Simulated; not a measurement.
# Te6Rb2Hf2Ag2, a composed functional: a self-consistent calculation at fixed positions

Program: an electronic-structure code (development build), plane waves with its own PAW datasets. The cell is a known structure type with other elements put in, at an estimated volume, with no exact symmetry. It was generated, and needn't be a real material.

## Input

Lengths are in Å, energies in eV and positions fractional. Keys for the starting density, mixing and convergence are left out.

```yaml
crystal:
  lattice:
    - [8.88783478, -0.02601413, 0.03617979]
    - [-0.01219191, 4.13824024, 0.01891062]
    - [-3.89142399, 0.05687363, 9.87638685]
  atoms:
    - { symbol: Te, position: [0.093121, 0.762763, 0.858975] }
    - { symbol: Te, position: [0.900914, 0.267574, 0.135302] }
    - { symbol: Rb, position: [0.746456, 0.249389, 0.712664] }
    - { symbol: Rb, position: [0.248576, 0.743382, 0.294859] }
    - { symbol: Te, position: [0.455577, 0.259359, 0.131511] }
    - { symbol: Te, position: [0.538635, 0.739966, 0.874866] }
    - { symbol: Hf, position: [0.706074, 0.7916, 0.164066] }
    - { symbol: Hf, position: [0.303308, 0.239682, 0.833426] }
    - { symbol: Te, position: [0.72296, 0.718461, 0.424979] }
    - { symbol: Te, position: [0.266091, 0.243515, 0.555403] }
    - { symbol: Ag, position: [0.066951, 0.757303, 0.61032] }
    - { symbol: Ag, position: [0.917783, 0.257765, 0.386085] }
kpoints:
  mp_grid: { grid: [2, 4, 2], shift: [0.5, 0.5, 0.5] }
magnetization:
  spin_polarized: false
scf:
  occupations: { method: fermi_dirac, width: 0.0139 }
  lower_state_search: "off"
hamiltonian:
  pseudopotentials: { kind: paw }
  xc: { exchange: { rpbe: 0.57, pbe: 0.43 }, correlation: pbe }
basis:
  ecutwfc: 420
```

## Result

- Free energy: -95107.9033 eV per cell, -7925.6586 eV per atom (its zero depends on the PAW datasets)
- Energy extrapolated to zero smearing: -95107.9033 eV per cell
- Valence electrons: 204
- k-points at the start of the run: 8
- Spin: not polarised

Electrons near each atom are the smooth valence density's integral over a sphere (radii in Å: Te 1.40, Rb 1.40, Hf 1.40, Ag 1.40). The spheres may overlap, only waves up to 11 Å⁻¹ are summed, and the values aren't ionic charges.

| Atom | Electrons |
|---|---|
| Te 1 | 14.28 |
| Te 2 | 14.32 |
| Rb 3 | 7.48 |
| Rb 4 | 7.49 |
| Te 5 | 14.23 |
| Te 6 | 14.29 |
| Hf 7 | 23.96 |
| Hf 8 | 23.87 |
| Te 9 | 14.23 |
| Te 10 | 14.20 |
| Ag 11 | 18.12 |
| Ag 12 | 18.16 |

Long-wave Fourier components of the smooth valence density, as its integral over the cell times exp(-iG·r), in electrons:

| h k l | d, Å | Re | Im |
|---|---|---|---|
| 0 0 1 | 9.892 | 6.04 | -1.81 |
| 1 0 0 | 8.282 | 8.88 | 1.73 |
| 1 0 -1 | 7.920 | -85.8 | 0.75 |
| 1 0 1 | 5.451 | 20.8 | 1.06 |
| 1 0 -2 | 5.147 | -11.4 | 0.71 |
| 0 0 2 | 4.946 | -15.1 | 2.33 |
| 2 0 -1 | 4.436 | -5.47 | -2.40 |
| 2 0 0 | 4.141 | -21.0 | 2.84 |
| 0 1 0 | 4.138 | 2.76 | -0.83 |
| 2 0 -2 | 3.960 | 17.3 | 0.10 |
| 0 1 1 | 3.830 | 4.10 | 0.90 |
| 0 1 -1 | 3.805 | 3.31 | -0.36 |
| 1 -1 0 | 3.705 | 27.6 | -1.98 |
| 1 1 0 | 3.699 | -28.5 | 1.00 |

This state isn't known to be the ground state.
